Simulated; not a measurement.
# O3VPt, r2SCAN: a self-consistent calculation at fixed positions

Program: an electronic-structure code (development build), plane waves with its own PAW datasets. The cell is a known structure type with other elements put in, then strained and with its atoms displaced. It was generated, and needn't be a real material.

## Input

Lengths are in Å, energies in eV and positions fractional. Keys for the starting density, mixing and convergence are left out.

```yaml
crystal:
  lattice:
    - [3.622468, 0.027481, -0.130832]
    - [0.027481, 3.536173, -0.118332]
    - [-0.130832, -0.118332, 3.619727]
  atoms:
    - { symbol: O, position: [0.517428, 0.5167, 0.001836] }
    - { symbol: O, position: [0.996737, 0.503644, 0.477938] }
    - { symbol: O, position: [0.493532, 0.999867, 0.505177] }
    - { symbol: V, position: [0.535618, 0.491042, 0.487639] }
    - { symbol: Pt, position: [0.010345, 0.022975, 0.005211] }
kpoints:
  mp_grid: { grid: [5, 5, 5], shift: [0.5, 0.0, 0.5] }
magnetization:
  spin_polarized: false
scf:
  occupations: { method: fermi_dirac }
  lower_state_search: "off"
hamiltonian:
  pseudopotentials: { kind: paw }
  xc: r2scan
basis:
  ecutwfc: 500
```

## Result

- Free energy: -17155.9288 eV per cell, -3431.1858 eV per atom (its zero depends on the PAW datasets)
- Energy extrapolated to zero smearing: -17155.8590 eV per cell
- Valence electrons: 49
- k-points at the start of the run: 63
- Spin: not polarised

Electrons near each atom are the smooth valence density's integral over a sphere (radii in Å: O 0.95, V 1.40, Pt 1.40). The spheres may overlap, only waves up to 11 Å⁻¹ are summed, and the values aren't ionic charges.

| Atom | Electrons |
|---|---|
| O 1 | 5.82 |
| O 2 | 5.86 |
| O 3 | 5.86 |
| V 4 | 15.18 |
| Pt 5 | 16.70 |

Long-wave Fourier components of the smooth valence density, as its integral over the cell times exp(-iG·r), in electrons:

| h k l | d, Å | Re | Im |
|---|---|---|---|
| 1 0 0 | 3.615 | -1.30 | 1.69 |
| 0 0 1 | 3.607 | -1.45 | -1.70 |
| 0 1 0 | 3.530 | -1.62 | -1.68 |
| 1 0 -1 | 2.650 | 12.6 | -1.39 |
| 0 1 -1 | 2.610 | 12.6 | -1.61 |
| 1 1 0 | 2.541 | 12.0 | -4.12 |
| 1 -1 0 | 2.511 | 12.0 | -1.62 |
| 1 0 1 | 2.467 | 12.0 | -2.02 |
| 0 1 1 | 2.444 | 11.7 | 0.38 |
| 1 1 -1 | 2.179 | 11.3 | -0.67 |
| 1 -1 -1 | 2.064 | 10.9 | 2.82 |
| 1 -1 1 | 2.058 | 10.6 | 2.05 |
| 1 1 1 | 1.988 | 9.71 | -1.29 |
| 2 0 0 | 1.808 | 17.6 | -3.08 |

This state isn't known to be the ground state.
